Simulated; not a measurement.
# TlH, PBEsol: a self-consistent calculation at fixed positions

Program: an electronic-structure code (development build), plane waves with its own PAW datasets. The cell is a known structure type with other elements put in, at an estimated volume. It was generated, and needn't be a real material.

## Input

Lengths are in Å, energies in eV and positions fractional. Keys for the starting density, mixing and convergence are left out.

```yaml
crystal:
  lattice:
    - [4.01672, 0.0, 0.0]
    - [0.0, 4.01672, 0.0]
    - [0.0, 0.0, 4.01672]
  atoms:
    - { symbol: Tl, position: [0.0, 0.0, 0.0] }
    - { symbol: H, position: [0.5, 0.5, 0.5] }
kpoints:
  mp_grid: { grid: [5, 5, 5], shift: [0.0, 0.0, 0.0] }
magnetization:
  spin_polarized: false
scf:
  occupations: { method: fermi_dirac, width: 0.0534 }
  lower_state_search: "off"
hamiltonian:
  pseudopotentials: { kind: paw }
  xc: pbesol
basis:
  ecutwfc: 420
```

## Result

- Free energy: -11309.4688 eV per cell, -5654.7344 eV per atom (its zero depends on the PAW datasets)
- Energy extrapolated to zero smearing: -11309.4686 eV per cell
- Valence electrons: 14
- k-points at the start of the run: 10
- Spin: not polarised

Electrons near each atom are the smooth valence density's integral over a sphere (radii in Å: Tl 1.40, H 0.66). The spheres may overlap, only waves up to 11 Å⁻¹ are summed, and the values aren't ionic charges.

| Atom | Electrons |
|---|---|
| Tl 1 | 11.07 |
| H 2 | 0.50 |

Long-wave Fourier components of the smooth valence density, as its integral over the cell times exp(-iG·r), in electrons:

| h k l | d, Å | Re | Im |
|---|---|---|---|
| 0 0 1 | 4.017 | 7.87 | 0.00 |
| 0 1 0 | 4.017 | 7.87 | 0.00 |
| 1 0 0 | 4.017 | 7.87 | 0.00 |
| 0 1 1 | 2.840 | 7.17 | 0.00 |
| 0 1 -1 | 2.840 | 7.17 | 0.00 |
| 1 0 1 | 2.840 | 7.17 | 0.00 |
| 1 0 -1 | 2.840 | 7.17 | 0.00 |
| 1 1 0 | 2.840 | 7.17 | 0.00 |
| 1 -1 0 | 2.840 | 7.17 | 0.00 |
| 1 1 1 | 2.319 | 4.56 | 0.00 |
| 1 1 -1 | 2.319 | 4.56 | 0.00 |
| 1 -1 1 | 2.319 | 4.56 | 0.00 |
| 1 -1 -1 | 2.319 | 4.56 | 0.00 |
| 0 0 2 | 2.008 | 4.25 | 0.00 |

This state isn't known to be the ground state.
